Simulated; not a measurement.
# Sn4Sb4, RPBE: a self-consistent calculation at fixed positions

Program: an electronic-structure code (development build), plane waves with its own PAW datasets. The cell is strained, with displaced atoms. It was generated, and needn't be a real material.

## Input

Lengths are in Å, energies in eV and positions fractional. Keys for the starting density, mixing and convergence are left out.

```yaml
crystal:
  lattice:
    - [6.269597, 0.010532, -0.026144]
    - [0.078377, 5.974002, -0.136921]
    - [0.041818, -0.07257, 6.218445]
  atoms:
    - { symbol: Sn, position: [0.98238, 0.014239, 0.991855] }
    - { symbol: Sn, position: [0.499492, 0.503728, 0.014758] }
    - { symbol: Sn, position: [0.001619, 0.492775, 0.491857] }
    - { symbol: Sn, position: [0.502608, 0.003487, 0.50254] }
    - { symbol: Sb, position: [0.500608, 0.497836, 0.498275] }
    - { symbol: Sb, position: [0.982218, 0.001468, 0.493071] }
    - { symbol: Sb, position: [0.504565, 0.981979, 0.986862] }
    - { symbol: Sb, position: [0.003062, 0.503431, 0.001118] }
kpoints:
  mp_grid: { grid: [3, 3, 3], shift: [0.5, 0.5, 0.5] }
magnetization:
  spin_polarized: false
scf:
  occupations: { method: fermi_dirac, width: 0.0302 }
  lower_state_search: "off"
hamiltonian:
  pseudopotentials: { kind: paw }
  xc: rpbe
basis:
  ecutwfc: 420
```

## Result

- Free energy: -50103.3092 eV per cell, -6262.9136 eV per atom (its zero depends on the PAW datasets)
- Energy extrapolated to zero smearing: -50103.3061 eV per cell
- Valence electrons: 116
- k-points at the start of the run: 14
- Spin: not polarised

Electrons near each atom are the smooth valence density's integral over a sphere (radii in Å: Sn 1.40, Sb 1.40). The spheres may overlap, only waves up to 11 Å⁻¹ are summed, and the values aren't ionic charges.

| Atom | Electrons |
|---|---|
| Sn 1 | 12.14 |
| Sn 2 | 12.15 |
| Sn 3 | 12.14 |
| Sn 4 | 12.15 |
| Sb 5 | 13.08 |
| Sb 6 | 13.08 |
| Sb 7 | 13.09 |
| Sb 8 | 13.08 |

Long-wave Fourier components of the smooth valence density, as its integral over the cell times exp(-iG·r), in electrons:

| h k l | d, Å | Re | Im |
|---|---|---|---|
| 1 0 0 | 6.269 | -0.15 | 2.99 |
| 0 0 1 | 6.215 | -0.08 | -0.65 |
| 0 1 0 | 5.972 | -0.11 | -0.15 |
| 1 0 1 | 4.420 | 0.04 | -0.73 |
| 1 0 -1 | 4.407 | 0.15 | 0.44 |
| 0 1 -1 | 4.383 | -0.07 | -1.04 |
| 1 1 0 | 4.357 | 0.00 | 0.82 |
| 1 -1 0 | 4.292 | -0.16 | 5.58 |
| 0 1 1 | 4.234 | -0.19 | 4.56 |
| 1 1 -1 | 3.607 | -3.35 | -0.22 |
| 1 -1 1 | 3.577 | -3.47 | 0.61 |
| 1 1 1 | 3.530 | -3.15 | -2.93 |
| 1 -1 -1 | 3.488 | -3.17 | 3.29 |
| 2 0 0 | 3.135 | 69.9 | 2.54 |

This state isn't known to be the ground state.
